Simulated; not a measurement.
# O8Mo2Hg2, a composed functional: a self-consistent calculation at fixed positions

Program: an electronic-structure code (development build), plane waves with its own PAW datasets. The cell is strained, with displaced atoms. It was generated, and needn't be a real material.

## Input

Lengths are in Å, energies in eV and positions fractional. Keys for the starting density, mixing and convergence are left out.

```yaml
crystal:
  lattice:
    - [0.003233, 6.065118, -0.016897]
    - [5.665791, -3.029547, 0.031531]
    - [1.942848, 0.014353, -4.781866]
  atoms:
    - { symbol: O, position: [0.222957, 0.214317, 0.956301] }
    - { symbol: O, position: [0.982357, 0.805607, 0.533405] }
    - { symbol: O, position: [0.756769, 0.781732, 0.023849] }
    - { symbol: O, position: [0.998509, 0.18454, 0.467475] }
    - { symbol: O, position: [0.513008, 0.230093, 0.48588] }
    - { symbol: O, position: [0.253632, 0.802393, 0.943808] }
    - { symbol: O, position: [0.524689, 0.810089, 0.457563] }
    - { symbol: O, position: [0.742013, 0.222333, 0.026075] }
    - { symbol: Mo, position: [0.208647, 0.048712, 0.730706] }
    - { symbol: Mo, position: [0.819976, 0.98975, 0.257996] }
    - { symbol: Hg, position: [0.4846, 0.473577, 0.012646] }
    - { symbol: Hg, position: [0.975068, 0.492926, 0.504358] }
kpoints:
  mp_grid: { grid: [4, 4, 4], shift: [0.0, 0.0, 0.5] }
magnetization:
  spin_polarized: false
scf:
  occupations: { method: fermi_dirac }
  lower_state_search: "off"
hamiltonian:
  pseudopotentials: { kind: paw }
  xc: { exchange: { b88: 0.69, rpbe: 0.31 }, correlation: pbe }
basis:
  ecutwfc: 420
```

## Result

- Free energy: -42176.7851 eV per cell, -3514.7321 eV per atom (its zero depends on the PAW datasets)
- Energy extrapolated to zero smearing: -42176.7851 eV per cell
- Valence electrons: 116
- k-points at the start of the run: 32
- Spin: not polarised

Electrons near each atom are the smooth valence density's integral over a sphere (radii in Å: O 0.95, Mo 1.40, Hg 1.40). The spheres may overlap, only waves up to 11 Å⁻¹ are summed, and the values aren't ionic charges.

| Atom | Electrons |
|---|---|
| O 1 | 5.98 |
| O 2 | 5.71 |
| O 3 | 5.74 |
| O 4 | 5.78 |
| O 5 | 5.63 |
| O 6 | 5.65 |
| O 7 | 5.73 |
| O 8 | 5.61 |
| Mo 9 | 13.82 |
| Mo 10 | 13.95 |
| Hg 11 | 19.17 |
| Hg 12 | 18.53 |

Long-wave Fourier components of the smooth valence density, as its integral over the cell times exp(-iG·r), in electrons:

| h k l | d, Å | Re | Im |
|---|---|---|---|
| 0 1 0 | 5.259 | -0.02 | -6.42 |
| 1 -1 0 | 5.257 | 13.5 | -3.00 |
| 1 0 0 | 5.252 | 8.09 | 2.47 |
| 0 0 1 | 4.790 | -2.02 | -1.13 |
| 0 1 1 | 4.465 | -1.29 | -1.19 |
| 1 0 1 | 3.932 | -7.17 | -2.34 |
| 1 -1 -1 | 3.911 | 7.31 | 1.85 |
| 1 -1 1 | 3.258 | 41.1 | 0.04 |
| 1 0 -1 | 3.244 | -45.2 | -5.77 |
| 1 1 1 | 3.050 | 37.9 | 0.58 |
| 1 -2 -1 | 3.043 | -38.2 | -0.62 |
| 1 -2 0 | 3.037 | 10.8 | 5.74 |
| 1 1 0 | 3.034 | 2.63 | -0.01 |
| 2 -1 0 | 3.033 | -30.3 | -3.09 |

This state isn't known to be the ground state.
